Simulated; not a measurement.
# Hf2AsAuK2O6, r2SCAN: a self-consistent calculation at fixed positions

Program: an electronic-structure code (development build), plane waves with its own PAW datasets. The cell is a crystal's, with a point defect. It was generated, and needn't be a real material.

## Input

Lengths are in Å, energies in eV and positions fractional. Keys for the starting density, mixing and convergence are left out.

```yaml
crystal:
  lattice:
    - [0.000975, 3.913283, 0.061674]
    - [6.257043, -1.954999, 0.019031]
    - [1.817884, -0.110453, -6.950911]
  atoms:
    - { symbol: Hf, position: [0.65161, 0.30505, 0.943253] }
    - { symbol: Hf, position: [0.395023, 0.690918, 0.09789] }
    - { symbol: As, position: [0.912313, 0.967958, 0.229316] }
    - { symbol: Au, position: [0.97434, 0.990875, 0.770519] }
    - { symbol: K, position: [0.385533, 0.691784, 0.548805] }
    - { symbol: K, position: [0.685463, 0.312206, 0.427859] }
    - { symbol: O, position: [0.875578, 0.709439, 0.867021] }
    - { symbol: O, position: [0.09038, 0.306124, 0.106141] }
    - { symbol: O, position: [0.538209, 0.993589, 0.776302] }
    - { symbol: O, position: [0.490713, 0.010067, 0.173623] }
    - { symbol: O, position: [0.193168, 0.313501, 0.720229] }
    - { symbol: O, position: [0.806059, 0.701739, 0.255356] }
kpoints:
  mp_grid: { grid: [5, 3, 3], shift: [0.0, 0.0, 0.0] }
magnetization:
  spin_polarized: false
scf:
  occupations: { method: fermi_dirac }
  lower_state_search: "off"
hamiltonian:
  pseudopotentials: { kind: paw }
  xc: r2scan
basis:
  ecutwfc: 500
```

## Result

- Free energy: -55986.3179 eV per cell, -4665.5265 eV per atom (its zero depends on the PAW datasets)
- Energy extrapolated to zero smearing: -55986.2086 eV per cell
- Valence electrons: 140
- k-points at the start of the run: 23
- Spin: not polarised

Electrons near each atom are the smooth valence density's integral over a sphere (radii in Å: Hf 1.40, As 1.40, Au 1.40, K 1.40, O 0.95). The spheres may overlap, only waves up to 11 Å⁻¹ are summed, and the values aren't ionic charges.

| Atom | Electrons |
|---|---|
| Hf 1 | 23.85 |
| Hf 2 | 24.15 |
| As 3 | 15.82 |
| Au 4 | 19.35 |
| K 5 | 7.98 |
| K 6 | 7.94 |
| O 7 | 5.88 |
| O 8 | 5.74 |
| O 9 | 5.93 |
| O 10 | 5.89 |
| O 11 | 5.71 |
| O 12 | 6.04 |

Long-wave Fourier components of the smooth valence density, as its integral over the cell times exp(-iG·r), in electrons:

| h k l | d, Å | Re | Im |
|---|---|---|---|
| 0 0 1 | 6.963 | 41.6 | -1.80 |
| 0 1 0 | 6.066 | 12.0 | 3.61 |
| 0 1 1 | 5.257 | 14.8 | 3.55 |
| 0 1 -1 | 4.102 | -20.8 | -7.45 |
| 1 0 0 | 3.732 | -9.01 | 15.2 |
| 1 -1 0 | 3.714 | 2.93 | 11.2 |
| 0 0 2 | 3.481 | -10.3 | -7.61 |
| 1 -1 -1 | 3.430 | -20.0 | -3.71 |
| 0 1 2 | 3.401 | -12.7 | -10.2 |
| 1 0 1 | 3.353 | -12.6 | 13.2 |
| 1 0 -1 | 3.229 | -9.66 | -1.48 |
| 1 -1 1 | 3.143 | 5.04 | 2.95 |
| 0 2 1 | 3.070 | -24.3 | 7.34 |
| 0 2 0 | 3.033 | -17.7 | 6.02 |

This state isn't known to be the ground state.
